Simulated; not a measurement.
# Cs2Ni2Br6, PBE: a self-consistent calculation at fixed positions

Program: an electronic-structure code (development build), plane waves with its own PAW datasets. The cell is disordered. It was generated, and needn't be a real material.

## Input

Lengths are in Å, energies in eV and positions fractional. Keys for the starting density, mixing and convergence are left out.

```yaml
crystal:
  lattice:
    - [6.36388, 0.351161, 0.366402]
    - [-0.078595, 7.470301, 0.423741]
    - [1.38358, 0.575917, 6.655799]
  atoms:
    - { symbol: Cs, position: [0.741363, 0.047122, 0.769176] }
    - { symbol: Cs, position: [0.589441, 0.561979, 0.459035] }
    - { symbol: Ni, position: [0.248355, 0.203788, 0.700374] }
    - { symbol: Ni, position: [0.272826, 0.949823, 0.372087] }
    - { symbol: Br, position: [0.600121, 0.602382, 0.951866] }
    - { symbol: Br, position: [0.998055, 0.210705, 0.255918] }
    - { symbol: Br, position: [0.252918, 0.828745, 0.825675] }
    - { symbol: Br, position: [0.036628, 0.66419, 0.610604] }
    - { symbol: Br, position: [0.139601, 0.476167, 0.94095] }
    - { symbol: Br, position: [0.429107, 0.283486, 0.15464] }
kpoints:
  mp_grid: { grid: [3, 3, 3], shift: [0.5, 0.5, 0.0] }
magnetization:
  spin_polarized: false
scf:
  occupations: { method: fermi_dirac }
  lower_state_search: "off"
hamiltonian:
  pseudopotentials: { kind: paw }
  xc: pbe
basis:
  ecutwfc: 420
```

## Result

- Free energy: -39718.5990 eV per cell, -3971.8599 eV per atom (its zero depends on the PAW datasets)
- Energy extrapolated to zero smearing: -39718.3672 eV per cell
- Valence electrons: 96
- k-points at the start of the run: 14
- Spin: not polarised

Electrons near each atom are the smooth valence density's integral over a sphere (radii in Å: Cs 1.40, Ni 1.38, Br 1.40). The spheres may overlap, only waves up to 11 Å⁻¹ are summed, and the values aren't ionic charges.

| Atom | Electrons |
|---|---|
| Cs 1 | 6.70 |
| Cs 2 | 6.71 |
| Ni 3 | 16.96 |
| Ni 4 | 16.95 |
| Br 5 | 6.09 |
| Br 6 | 6.03 |
| Br 7 | 6.05 |
| Br 8 | 6.10 |
| Br 9 | 6.05 |
| Br 10 | 6.03 |

Long-wave Fourier components of the smooth valence density, as the integral over the cell of the density times exp(-iG·r), in electrons:

| h k l | d, Å | Re | Im |
|---|---|---|---|
| 0 1 0 | 7.411 | 10.4 | -8.91 |
| 0 0 1 | 6.527 | -10.3 | 11.1 |
| 1 0 0 | 6.159 | -3.16 | -33.2 |
| 0 1 1 | 5.247 | -8.66 | -5.39 |
| 1 0 1 | 5.202 | 1.45 | 14.8 |
| 1 1 0 | 4.765 | -7.10 | -18.7 |
| 1 -1 0 | 4.709 | 10.6 | -15.1 |
| 0 1 -1 | 4.611 | -16.4 | 0.28 |
| 1 1 1 | 4.505 | -13.8 | -0.62 |
| 1 -1 1 | 4.048 | -7.08 | 23.0 |
| 1 0 -1 | 3.993 | -4.25 | 6.62 |
| 0 2 0 | 3.706 | 0.05 | -8.06 |
| 1 -1 -1 | 3.625 | 5.98 | 5.33 |
| 0 2 1 | 3.418 | 10.6 | -11.6 |

This state isn't known to be the ground state. Spin polarisation was switched off, and a magnetic state may lie much lower.
